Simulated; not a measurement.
# KF3Ta, r2SCAN: a self-consistent calculation at fixed positions

Program: an electronic-structure code (development build), plane waves with its own PAW datasets. The cell is a known structure type with other elements put in, then strained and with its atoms displaced. It was generated, and needn't be a real material.

## Input

Lengths are in Å, energies in eV and positions fractional. Keys for the starting density, mixing and convergence are left out.

```yaml
crystal:
  lattice:
    - [4.162964, -0.00609, 0.004154]
    - [-0.00609, 4.145475, 0.014875]
    - [0.004154, 0.014875, 4.132862]
  atoms:
    - { symbol: K, position: [0.461169, 0.533696, 0.516093] }
    - { symbol: F, position: [0.474968, 0.995709, 0.982171] }
    - { symbol: F, position: [0.981033, 0.454312, 0.027364] }
    - { symbol: F, position: [0.007562, 0.012827, 0.509194] }
    - { symbol: Ta, position: [0.05103, 0.970485, 0.97735] }
kpoints:
  mp_grid: { grid: [4, 4, 4], shift: [0.0, 0.0, 0.0] }
magnetization:
  spin_polarized: false
scf:
  occupations: { method: fermi_dirac }
  lower_state_search: "off"
hamiltonian:
  pseudopotentials: { kind: paw }
  xc: r2scan
basis:
  ecutwfc: 500
```

## Result

- Free energy: -13915.4354 eV per cell, -2783.0871 eV per atom (its zero depends on the PAW datasets)
- Energy extrapolated to zero smearing: -13915.3523 eV per cell
- Valence electrons: 43
- k-points at the start of the run: 36
- Spin: not polarised

Electrons near each atom are the smooth valence density's integral over a sphere (radii in Å: K 1.40, F 0.96, Ta 1.40). The spheres may overlap, only waves up to 11 Å⁻¹ are summed, and the values aren't ionic charges.

| Atom | Electrons |
|---|---|
| K 1 | 7.91 |
| F 2 | 6.90 |
| F 3 | 6.79 |
| F 4 | 6.81 |
| Ta 5 | 12.12 |

Long-wave Fourier components of the smooth valence density, as its integral over the cell times exp(-iG·r), in electrons:

| h k l | d, Å | Re | Im |
|---|---|---|---|
| 1 0 0 | 4.163 | 8.56 | -4.88 |
| 0 1 0 | 4.145 | 8.80 | 0.94 |
| 0 0 1 | 4.133 | 8.43 | 1.88 |
| 1 -1 0 | 2.942 | 4.84 | -0.65 |
| 0 1 1 | 2.937 | 5.44 | 1.45 |
| 1 0 1 | 2.936 | 6.15 | -1.62 |
| 1 1 0 | 2.933 | 6.51 | -4.54 |
| 1 0 -1 | 2.930 | 4.82 | -0.01 |
| 0 1 -1 | 2.916 | 6.46 | -2.99 |
| 1 -1 -1 | 2.401 | -13.6 | -5.67 |
| 1 1 1 | 2.399 | -12.7 | -1.33 |
| 1 -1 1 | 2.393 | -12.8 | -2.60 |
| 1 1 -1 | 2.385 | -12.5 | -4.51 |
| 2 0 0 | 2.082 | 18.1 | 0.99 |

This state isn't known to be the ground state.
